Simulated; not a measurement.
# NaErO2, a composed functional +U: a self-consistent calculation at fixed positions

Program: an electronic-structure code (development build), plane waves with its own PAW datasets. The cell matches entry 1533716 of the Crystallography Open Database, at 0.999 times its volume per atom.

## Input

Lengths are in Å, energies in eV and positions fractional. Keys for the starting density, mixing and convergence are left out.

```yaml
crystal:
  lattice:
    - [1.69163275, 0.97666023, 5.52997256]
    - [-1.69163275, 0.97666023, 5.52997256]
    - [0.0, -1.95333047, 5.52997256]
  atoms:
    - { symbol: Na, position: [0.5, 0.5, 0.5] }
    - { symbol: Er, position: [0.0, 0.0, 0.0] }
    - { symbol: O, position: [0.264, 0.264, 0.264] }
    - { symbol: O, position: [0.736, 0.736, 0.736] }
kpoints:
  mp_grid: { grid: [6, 6, 6], shift: [0.5, 0.5, 0.5] }
magnetization:
  spin_polarized: false
scf:
  occupations: { method: fermi_dirac, width: 0.0886 }
hamiltonian:
  pseudopotentials: { kind: paw }
  xc: { exchange: rpw86, correlation: none }
  hubbard:
    projectors: all-electron-ortho-atomic
    sites: [{ species: Er, l: f, u: 4.37, j: 0.57 }]
basis:
  ecutwfc: 420
```

## Result

- Free energy: -14663.8140 eV per cell, -3665.9535 eV per atom (its zero depends on the PAW datasets)
- Energy extrapolated to zero smearing: -14663.7639 eV per cell
- Valence electrons: 43
- k-points at the start of the run: 108 (the crystal's symmetry wasn't imposed)
- Spin: not polarised

Electrons near each atom are the smooth valence density's integral over a sphere (radii in Å: Na 1.40, Er 1.40, O 0.95). The spheres may overlap, only waves up to 11 Å⁻¹ are summed, and the values aren't ionic charges.

| Atom | Electrons |
|---|---|
| Na 1 | 8.35 |
| Er 2 | 20.16 |
| O 3 | 5.70 |
| O 4 | 5.70 |

Eigenvalues of the Hubbard occupation matrices (for one spin):

- Er 2 4f: 0.07 0.56 1.00 1.00 1.00 1.00 1.00

Long-wave Fourier components of the smooth valence density, as the integral over the cell of the density times exp(-iG·r), in electrons:

| h k l | d, Å | Re | Im |
|---|---|---|---|
| 1 1 1 | 5.530 | 13.8 | 0.00 |
| 1 0 0 | 2.885 | 6.74 | 0.00 |
| 0 1 0 | 2.885 | 6.74 | 0.00 |
| 0 0 1 | 2.885 | 6.74 | 0.00 |
| 2 2 2 | 2.765 | 12.7 | 0.00 |
| 1 0 1 | 2.763 | 11.6 | 0.00 |
| 0 1 1 | 2.763 | 11.6 | 0.00 |
| 1 1 0 | 2.763 | 11.6 | 0.00 |
| 2 1 1 | 2.393 | 25.4 | 0.00 |
| 1 2 1 | 2.393 | 25.4 | 0.00 |
| 1 1 2 | 2.393 | 25.4 | 0.00 |
| 2 1 2 | 2.196 | 2.64 | 0.00 |
| 1 2 2 | 2.196 | 2.63 | 0.00 |
| 2 2 1 | 2.196 | 2.64 | 0.00 |

This state isn't known to be the ground state. Spin polarisation was switched off, and a magnetic state may lie much lower.
